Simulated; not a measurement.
# Ag2Se4Ga2, r2SCAN: a self-consistent calculation at fixed positions

Program: an electronic-structure code (development build), plane waves with its own PAW datasets. The cell is a known structure type with other elements put in, at an estimated volume. It was generated, and needn't be a real material.

## Input

Lengths are in Å, energies in eV and positions fractional. Keys for the starting density, mixing and convergence are left out.

```yaml
crystal:
  lattice:
    - [0.0, 6.039856, 0.0]
    - [6.039856, 0.0, 0.0]
    - [3.019928, 3.019928, -5.734406]
  atoms:
    - { symbol: Ag, position: [0.0, 0.0, 0.0] }
    - { symbol: Ag, position: [0.75, 0.25, 0.5] }
    - { symbol: Se, position: [0.375, 0.385, 0.75] }
    - { symbol: Se, position: [0.615, 0.125, 0.25] }
    - { symbol: Se, position: [0.875, 0.865, 0.75] }
    - { symbol: Se, position: [0.135, 0.625, 0.25] }
    - { symbol: Ga, position: [0.5, 0.5, 0.0] }
    - { symbol: Ga, position: [0.25, 0.75, 0.5] }
kpoints:
  mp_grid: { grid: [4, 4, 3], shift: [0.0, 0.0, 0.0] }
magnetization:
  spin_polarized: false
scf:
  occupations: { method: fermi_dirac }
  lower_state_search: "off"
hamiltonian:
  pseudopotentials: { kind: paw }
  xc: r2scan
basis:
  ecutwfc: 500
```

## Result

- Free energy: -44704.8608 eV per cell, -5588.1076 eV per atom (its zero depends on the PAW datasets)
- Energy extrapolated to zero smearing: -44704.8562 eV per cell
- Valence electrons: 128
- k-points at the start of the run: 17
- Spin: not polarised

Electrons near each atom are the smooth valence density's integral over a sphere (radii in Å: Ag 1.40, Se 1.40, Ga 1.40). The spheres may overlap, only waves up to 11 Å⁻¹ are summed, and the values aren't ionic charges.

| Atom | Electrons |
|---|---|
| Ag 1 | 18.12 |
| Ag 2 | 18.12 |
| Se 3 | 15.10 |
| Se 4 | 15.10 |
| Se 5 | 15.10 |
| Se 6 | 15.10 |
| Ga 7 | 11.90 |
| Ga 8 | 11.90 |

Long-wave Fourier components of the smooth valence density, as its integral over the cell times exp(-iG·r), in electrons:

| h k l | d, Å | Re | Im |
|---|---|---|---|
| 0 1 0 | 5.344 | 4.05 | -4.05 |
| 0 1 1 | 5.344 | 4.05 | 4.05 |
| 1 0 0 | 5.344 | 4.05 | 4.05 |
| 1 0 1 | 5.344 | 4.05 | -4.05 |
| 1 1 0 | 3.425 | 46.7 | 47.0 |
| 1 1 2 | 3.425 | 46.7 | -47.0 |
| 1 -1 1 | 3.425 | 46.7 | 47.0 |
| 1 -1 -1 | 3.425 | 46.7 | -47.0 |
| 0 1 2 | 3.230 | 5.05 | -5.05 |
| 0 1 -1 | 3.230 | 5.05 | 5.05 |
| 1 0 2 | 3.230 | 5.05 | 5.05 |
| 1 0 -1 | 3.230 | 5.05 | -5.05 |
| 0 0 2 | 2.867 | -0.07 | 0.00 |
| 0 2 0 | 2.672 | 0.00 | -0.16 |

This state isn't known to be the ground state.
